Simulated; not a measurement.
# Al2HgS4, PBE: a self-consistent calculation at fixed positions

Program: an electronic-structure code (development build), plane waves with its own PAW datasets. The cell is a crystal's, with a point defect. It was generated, and needn't be a real material.

## Input

Lengths are in Å, energies in eV and positions fractional. Keys for the starting density, mixing and convergence are left out.

```yaml
crystal:
  lattice:
    - [0.060501, 5.314373, 0.064036]
    - [5.383858, 0.060501, -0.074004]
    - [2.791356, 2.627578, -5.026808]
  atoms:
    - { symbol: Al, position: [0.47033, 0.507493, 0.98557] }
    - { symbol: Hg, position: [0.006265, 0.021689, 0.95449] }
    - { symbol: S, position: [0.748094, 0.265366, 0.500329] }
    - { symbol: S, position: [0.337872, 0.387681, 0.760261] }
    - { symbol: S, position: [0.628642, 0.083269, 0.314622] }
    - { symbol: S, position: [0.881287, 0.857624, 0.721] }
    - { symbol: Al, position: [0.115585, 0.587782, 0.280403] }
kpoints:
  mp_grid: { grid: [4, 4, 4], shift: [0.0, 0.0, 0.5] }
magnetization:
  spin_polarized: true
scf:
  occupations: { method: fermi_dirac }
hamiltonian:
  pseudopotentials: { kind: paw }
  xc: pbe
total_charge: -1
basis:
  ecutwfc: 420
```

## Result

- Free energy: -18484.9595 eV per cell, -2640.7085 eV per atom (its zero depends on the PAW datasets)
- Energy extrapolated to zero smearing: -18484.9024 eV per cell
- Valence electrons: 51
- k-points at the start of the run: 32
- Spin: collinear, with every site's spin moment under 0.01 μB

Electrons near each atom are the smooth valence density's integral over a sphere (radii in Å: Al 1.40, Hg 1.40, S 1.32). The spheres may overlap, only waves up to 11 Å⁻¹ are summed, and the values aren't ionic charges.

| Atom | Electrons |
|---|---|
| Al 1 | 2.50 |
| Hg 2 | 19.09 |
| S 3 | 5.70 |
| S 4 | 5.75 |
| S 5 | 5.48 |
| S 6 | 5.53 |
| Al 7 | 2.55 |

Long-wave Fourier components of the smooth valence density, as its integral over the cell times exp(-iG·r), in electrons:

| h k l | d, Å | Re | Im |
|---|---|---|---|
| 0 0 1 | 5.019 | 10.6 | 7.86 |
| 0 1 1 | 4.799 | 11.3 | 3.77 |
| 1 0 0 | 4.744 | 13.8 | 4.56 |
| 0 1 0 | 4.689 | 15.8 | -7.02 |
| 1 0 1 | 4.649 | 17.2 | -0.07 |
| 1 1 1 | 3.825 | 9.53 | 0.59 |
| 1 -1 0 | 3.737 | 14.4 | 3.02 |
| 1 -1 -1 | 3.052 | 16.0 | -10.1 |
| 1 1 2 | 3.046 | 14.5 | -3.48 |
| 1 1 0 | 3.039 | 14.1 | 6.13 |
| 1 -1 1 | 2.946 | 15.4 | 12.4 |
| 0 1 2 | 2.878 | 11.5 | 3.88 |
| 1 0 -1 | 2.863 | 9.44 | -9.02 |
| 0 1 -1 | 2.807 | 10.6 | -0.70 |

This state isn't known to be the ground state.
